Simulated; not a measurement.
# SnSe4Cu2Hg, r2SCAN: a self-consistent calculation at fixed positions

Program: an electronic-structure code (development build), plane waves with its own PAW datasets. The cell is strained, with displaced atoms. It was generated, and needn't be a real material.

## Input

Lengths are in Å, energies in eV and positions fractional. Keys for the starting density, mixing and convergence are left out.

```yaml
crystal:
  lattice:
    - [-0.086493, 5.913809, 0.014206]
    - [5.820995, -0.086493, 0.012855]
    - [2.85466, 2.899745, -5.801911]
  atoms:
    - { symbol: Sn, position: [0.497281, 0.485743, 0.00248] }
    - { symbol: Se, position: [0.405245, 0.414876, 0.713736] }
    - { symbol: Se, position: [0.616457, 0.109679, 0.263009] }
    - { symbol: Se, position: [0.886323, 0.893117, 0.729475] }
    - { symbol: Se, position: [0.120375, 0.597831, 0.256189] }
    - { symbol: Cu, position: [0.767918, 0.253953, 0.48155] }
    - { symbol: Cu, position: [0.256225, 0.760597, 0.495251] }
    - { symbol: Hg, position: [0.974482, 0.004671, 0.01612] }
kpoints:
  mp_grid: { grid: [4, 4, 3], shift: [0.5, 0.5, 0.5] }
magnetization:
  spin_polarized: false
scf:
  occupations: { method: fermi_dirac }
  lower_state_search: "off"
hamiltonian:
  pseudopotentials: { kind: paw }
  xc: r2scan
basis:
  ecutwfc: 500
```

## Result

- Free energy: -55043.5991 eV per cell, -6880.4499 eV per atom (its zero depends on the PAW datasets)
- Energy extrapolated to zero smearing: -55043.5934 eV per cell
- Valence electrons: 136
- k-points at the start of the run: 24
- Spin: not polarised

Electrons near each atom are the smooth valence density's integral over a sphere (radii in Å: Sn 1.40, Se 1.40, Cu 1.40, Hg 1.40). The spheres may overlap, only waves up to 11 Å⁻¹ are summed, and the values aren't ionic charges.

| Atom | Electrons |
|---|---|
| Sn 1 | 12.27 |
| Se 2 | 15.11 |
| Se 3 | 15.24 |
| Se 4 | 15.11 |
| Se 5 | 15.14 |
| Cu 6 | 18.54 |
| Cu 7 | 18.49 |
| Hg 8 | 18.65 |

Long-wave Fourier components of the smooth valence density, as the integral over the cell of the density times exp(-iG·r), in electrons:

| h k l | d, Å | Re | Im |
|---|---|---|---|
| 0 0 1 | 5.815 | -12.8 | -4.85 |
| 1 0 0 | 5.280 | 5.45 | 3.44 |
| 1 0 1 | 5.260 | 5.79 | 0.56 |
| 0 1 0 | 5.213 | 4.64 | -0.76 |
| 0 1 1 | 5.195 | 1.70 | -2.36 |
| 1 -1 0 | 4.210 | -7.44 | 6.89 |
| 1 1 1 | 4.087 | -7.34 | 9.29 |
| 1 -1 -1 | 3.410 | 48.8 | -46.5 |
| 1 -1 1 | 3.410 | 51.5 | 47.8 |
| 1 1 0 | 3.354 | 55.6 | 43.9 |
| 1 1 2 | 3.334 | 54.9 | -45.9 |
| 1 0 -1 | 3.249 | 4.69 | 4.18 |
| 1 0 2 | 3.235 | 1.97 | -0.49 |
| 0 1 -1 | 3.233 | 8.11 | 0.87 |

This state isn't known to be the ground state.
